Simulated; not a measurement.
# Rh2Ti2, PBEsol: a self-consistent calculation at fixed positions

Program: an electronic-structure code (development build), plane waves with its own PAW datasets. The cell is strained, with displaced atoms. It was generated, and needn't be a real material.

## Input

Lengths are in Å, energies in eV and positions fractional. Keys for the starting density, mixing and convergence are left out.

```yaml
crystal:
  lattice:
    - [4.120791, 0.152377, 0.010428]
    - [0.152377, 4.045435, 0.053753]
    - [0.008381, 0.043203, 3.411835]
  atoms:
    - { symbol: Rh, position: [0.978519, 0.02183, 0.001247] }
    - { symbol: Ti, position: [0.031429, 0.500784, 0.513741] }
    - { symbol: Ti, position: [0.522884, 0.99887, 0.50523] }
    - { symbol: Rh, position: [0.479401, 0.53461, 0.999064] }
kpoints:
  mp_grid: { grid: [5, 5, 5], shift: [0.5, 0.5, 0.0] }
magnetization:
  spin_polarized: false
scf:
  occupations: { method: fermi_dirac }
  lower_state_search: "off"
hamiltonian:
  pseudopotentials: { kind: paw }
  xc: pbesol
basis:
  ecutwfc: 420
```

## Result

- Free energy: -17628.0205 eV per cell, -4407.0051 eV per atom (its zero depends on the PAW datasets)
- Energy extrapolated to zero smearing: -17627.9569 eV per cell
- Valence electrons: 58
- k-points at the start of the run: 63
- Spin: not polarised

Electrons near each atom are the smooth valence density's integral over a sphere (radii in Å: Rh 1.40, Ti 1.40). The spheres may overlap, only waves up to 11 Å⁻¹ are summed, and the values aren't ionic charges.

| Atom | Electrons |
|---|---|
| Rh 1 | 16.54 |
| Ti 2 | 11.26 |
| Ti 3 | 11.27 |
| Rh 4 | 16.56 |

Long-wave Fourier components of the smooth valence density, as its integral over the cell times exp(-iG·r), in electrons:

| h k l | d, Å | Re | Im |
|---|---|---|---|
| 1 0 0 | 4.112 | -0.09 | -0.41 |
| 0 1 0 | 4.036 | 0.19 | 1.14 |
| 0 0 1 | 3.411 | 7.58 | 0.95 |
| 1 1 0 | 2.994 | 7.02 | 1.52 |
| 1 -1 0 | 2.779 | 5.58 | 8.50 |
| 0 1 1 | 2.639 | 0.09 | 0.19 |
| 1 0 1 | 2.630 | 0.17 | 0.60 |
| 1 0 -1 | 2.621 | -0.02 | 0.18 |
| 0 1 -1 | 2.573 | 0.14 | 1.12 |
| 1 1 1 | 2.275 | 26.7 | -3.27 |
| 1 1 -1 | 2.226 | 26.2 | -1.88 |
| 1 -1 -1 | 2.171 | 24.7 | 3.36 |
| 1 -1 1 | 2.138 | 24.0 | 2.06 |
| 2 0 0 | 2.056 | 22.7 | 0.33 |

This state isn't known to be the ground state.
